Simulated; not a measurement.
# Nb3Ge6, PBE: a self-consistent calculation at fixed positions

Program: an electronic-structure code (development build), plane waves with its own PAW datasets. The cell matches entry 4124629 of the Crystallography Open Database, at 1.020 times its volume per atom.

## Input

Lengths are in Å, energies in eV and positions fractional. Keys for the starting density, mixing and convergence are left out.

```yaml
crystal:
  lattice:
    - [2.499765, 4.329717, 0.0]
    - [-2.499765, 4.329717, 0.0]
    - [0.0, 0.0, 6.826783]
  atoms:
    - { symbol: Nb, position: [0.5, 0.5, 0.5] }
    - { symbol: Nb, position: [0.5, 0.0, 0.83333] }
    - { symbol: Nb, position: [0.0, 0.5, 0.16667] }
    - { symbol: Ge, position: [0.16667, 0.16667, 0.5] }
    - { symbol: Ge, position: [0.83333, 0.33334, 0.83333] }
    - { symbol: Ge, position: [0.66666, 0.16667, 0.16667] }
    - { symbol: Ge, position: [0.83333, 0.83333, 0.5] }
    - { symbol: Ge, position: [0.16667, 0.66666, 0.83333] }
    - { symbol: Ge, position: [0.33334, 0.83333, 0.16667] }
kpoints:
  mp_grid: { grid: [4, 4, 3], shift: [0.0, 0.0, 0.5] }
magnetization:
  spin_polarized: false
scf:
  occupations: { method: fermi_dirac }
  lower_state_search: "off"
hamiltonian:
  pseudopotentials: { kind: paw }
  xc: pbe
basis:
  ecutwfc: 420
```

## Result

- Free energy: -39429.9699 eV per cell, -4381.1078 eV per atom (its zero depends on the PAW datasets)
- Energy extrapolated to zero smearing: -39429.9206 eV per cell
- Valence electrons: 123
- k-points at the start of the run: 8
- Spin: not polarised

Electrons near each atom are the smooth valence density's integral over a sphere (radii in Å: Nb 1.40, Ge 1.40). The spheres may overlap, only waves up to 11 Å⁻¹ are summed, and the values aren't ionic charges.

| Atom | Electrons |
|---|---|
| Nb 1 | 11.34 |
| Nb 2 | 11.34 |
| Nb 3 | 11.34 |
| Ge 4 | 13.10 |
| Ge 5 | 13.10 |
| Ge 6 | 13.10 |
| Ge 7 | 13.10 |
| Ge 8 | 13.10 |
| Ge 9 | 13.10 |

Long-wave Fourier components of the smooth valence density, as its integral over the cell times exp(-iG·r), in electrons:

| h k l | d, Å | Re | Im |
|---|---|---|---|
| 0 1 0 | 4.330 | 2.17 | 0.00 |
| 1 0 0 | 4.330 | 2.17 | 0.00 |
| 1 1 0 | 4.330 | 2.17 | 0.00 |
| 0 1 1 | 3.656 | -2.45 | -4.24 |
| 0 1 -1 | 3.656 | -2.45 | 4.24 |
| 1 0 1 | 3.656 | -2.45 | 4.24 |
| 1 0 -1 | 3.656 | -2.45 | -4.24 |
| 1 1 1 | 3.656 | 4.90 | 0.00 |
| 1 1 -1 | 3.656 | 4.90 | 0.00 |
| 0 1 2 | 2.681 | 3.14 | -5.45 |
| 0 1 -2 | 2.681 | 3.14 | 5.45 |
| 1 0 2 | 2.681 | 3.14 | 5.45 |
| 1 0 -2 | 2.681 | 3.14 | -5.45 |
| 1 1 2 | 2.681 | -6.29 | 0.00 |

This state isn't known to be the ground state.
